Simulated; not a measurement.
# LaSi2Ru2, PBE: a self-consistent calculation at fixed positions

Program: an electronic-structure code (development build), plane waves with its own PAW datasets. The cell is a slab in vacuum. It was generated, and needn't be a real material.

## Input

Lengths are in Å, energies in eV and positions fractional. Keys for the starting density, mixing and convergence are left out.

```yaml
crystal:
  lattice:
    - [4.361977, 0.0, 0.0]
    - [-0.00244, -4.366471, 0.0]
    - [0.0, 0.0, 12.446577]
  atoms:
    - { symbol: La, position: [0.308407, 0.328889, 0.239754] }
    - { symbol: Si, position: [0.809766, 0.792869, 0.344918] }
    - { symbol: Si, position: [0.793206, 0.768264, 0.161038] }
    - { symbol: Ru, position: [0.3181, 0.727637, 0.075416], spin: 2.0 }
    - { symbol: Ru, position: [0.758039, 0.278959, 0.027263], spin: 2.0 }
kpoints:
  mp_grid: { grid: [4, 4, 1], shift: [0.5, 0.5, 0.0] }
magnetization:
  spin_polarized: true
scf:
  occupations: { method: gaussian, width: 0.2585 }
hamiltonian:
  pseudopotentials: { kind: paw }
  xc: pbe
basis:
  ecutwfc: 420
```

## Result

- Free energy: -19275.5731 eV per cell, -3855.1146 eV per atom (its zero depends on the PAW datasets)
- Energy extrapolated to zero smearing: -19275.4523 eV per cell
- Valence electrons: 51
- k-points at the start of the run: 8
- Spin: collinear
- Total spin moment of the cell: about 2.3 μB

Electrons near each atom are the smooth valence density's integral over a sphere (radii in Å: La 1.40, Si 1.40, Ru 1.40). The spheres may overlap, only waves up to 11 Å⁻¹ are summed, and the values aren't ionic charges. The spin moments are the program's own, from other spheres that don't overlap.

| Atom | Electrons | Spin moment, μB |
|---|---|---|
| La 1 | 8.28 | -0.01 |
| Si 2 | 3.08 | 0.06 |
| Si 3 | 3.67 | -0.02 |
| Ru 4 | 15.09 | 0.40 |
| Ru 5 | 14.66 | 1.41 |

Long-wave Fourier components of the smooth valence density, as its integral over the cell times exp(-iG·r), in electrons:

| h k l | d, Å | Re | Im |
|---|---|---|---|
| 0 0 1 | 12.447 | 29.6 | -26.2 |
| 0 0 2 | 6.223 | 10.7 | -17.3 |
| 0 1 0 | 4.367 | -6.30 | -1.17 |
| 1 0 0 | 4.362 | -5.51 | -0.83 |
| 0 0 3 | 4.149 | 10.8 | -12.6 |
| 0 1 1 | 4.120 | -2.65 | 2.04 |
| 0 1 -1 | 4.120 | -5.52 | -4.87 |
| 1 0 1 | 4.117 | -9.59 | 4.89 |
| 1 0 -1 | 4.117 | 1.14 | -1.73 |
| 0 1 2 | 3.574 | 4.01 | 1.92 |
| 0 1 -2 | 3.574 | -5.15 | -3.24 |
| 1 0 2 | 3.572 | -5.85 | 12.1 |
| 1 0 -2 | 3.572 | 4.37 | 4.02 |
| 0 0 4 | 3.112 | 6.98 | -14.6 |

This state isn't known to be the ground state.
